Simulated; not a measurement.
# La2Ge4Si2Li, a composed functional: a self-consistent calculation at fixed positions

Program: an electronic-structure code (development build), plane waves with its own PAW datasets. The cell is strained, with displaced atoms. It was generated, and needn't be a real material.

## Input

Lengths are in Å, energies in eV and positions fractional. Keys for the starting density, mixing and convergence are left out.

```yaml
crystal:
  lattice:
    - [4.123256, -0.026639, 0.049842]
    - [2.129306, -10.167502, -0.066077]
    - [-0.052537, -0.037755, -4.120483]
  atoms:
    - { symbol: La, position: [0.189404, 0.65472, 0.001688] }
    - { symbol: La, position: [0.846547, 0.323525, 0.020609] }
    - { symbol: Ge, position: [0.020997, 0.881956, 0.480849] }
    - { symbol: Ge, position: [0.871806, 0.11326, 0.475157] }
    - { symbol: Ge, position: [0.388431, 0.113753, 0.974976] }
    - { symbol: Ge, position: [0.556258, 0.898491, 0.984512] }
    - { symbol: Si, position: [0.324961, 0.429816, 0.497223] }
    - { symbol: Si, position: [0.677801, 0.589765, 0.502422] }
    - { symbol: Li, position: [0.023876, 0.012562, 0.013247] }
kpoints:
  mp_grid: { grid: [5, 2, 5], shift: [0.5, 0.0, 0.5] }
magnetization:
  spin_polarized: false
scf:
  occupations: { method: fermi_dirac }
  lower_state_search: "off"
hamiltonian:
  pseudopotentials: { kind: paw }
  xc: { exchange: r2scan, correlation: pbe }
basis:
  ecutwfc: 500
```

## Result

- Free energy: -31221.8228 eV per cell, -3469.0914 eV per atom (its zero depends on the PAW datasets)
- Energy extrapolated to zero smearing: -31221.7827 eV per cell
- Valence electrons: 89
- k-points at the start of the run: 26
- Spin: not polarised

Electrons near each atom are the smooth valence density's integral over a sphere (radii in Å: La 1.40, Ge 1.40, Si 1.40, Li 1.40). The spheres may overlap, only waves up to 11 Å⁻¹ are summed, and the values aren't ionic charges.

| Atom | Electrons |
|---|---|
| La 1 | 8.36 |
| La 2 | 8.34 |
| Ge 3 | 13.04 |
| Ge 4 | 13.12 |
| Ge 5 | 13.33 |
| Ge 6 | 13.18 |
| Si 7 | 3.37 |
| Si 8 | 3.39 |
| Li 9 | 4.22 |

Long-wave Fourier components of the smooth valence density, as its integral over the cell times exp(-iG·r), in electrons:

| h k l | d, Å | Re | Im |
|---|---|---|---|
| 0 1 0 | 10.152 | 27.6 | -1.03 |
| 0 2 0 | 5.076 | 5.93 | -2.07 |
| 0 0 1 | 4.119 | 10.5 | -1.33 |
| 1 1 0 | 4.050 | 6.72 | 3.65 |
| 1 0 0 | 4.029 | 5.79 | 2.22 |
| 0 1 1 | 3.841 | 0.07 | -1.56 |
| 0 1 -1 | 3.793 | 0.85 | -1.68 |
| 1 2 0 | 3.542 | -9.88 | 1.62 |
| 1 -1 0 | 3.500 | -5.12 | 2.67 |
| 0 3 0 | 3.384 | -9.75 | 2.04 |
| 0 2 1 | 3.228 | -1.07 | -0.82 |
| 0 2 -1 | 3.170 | -2.29 | -1.50 |
| 1 0 -1 | 2.922 | -27.6 | -4.43 |
| 1 1 -1 | 2.919 | -30.5 | -4.22 |

This state isn't known to be the ground state.
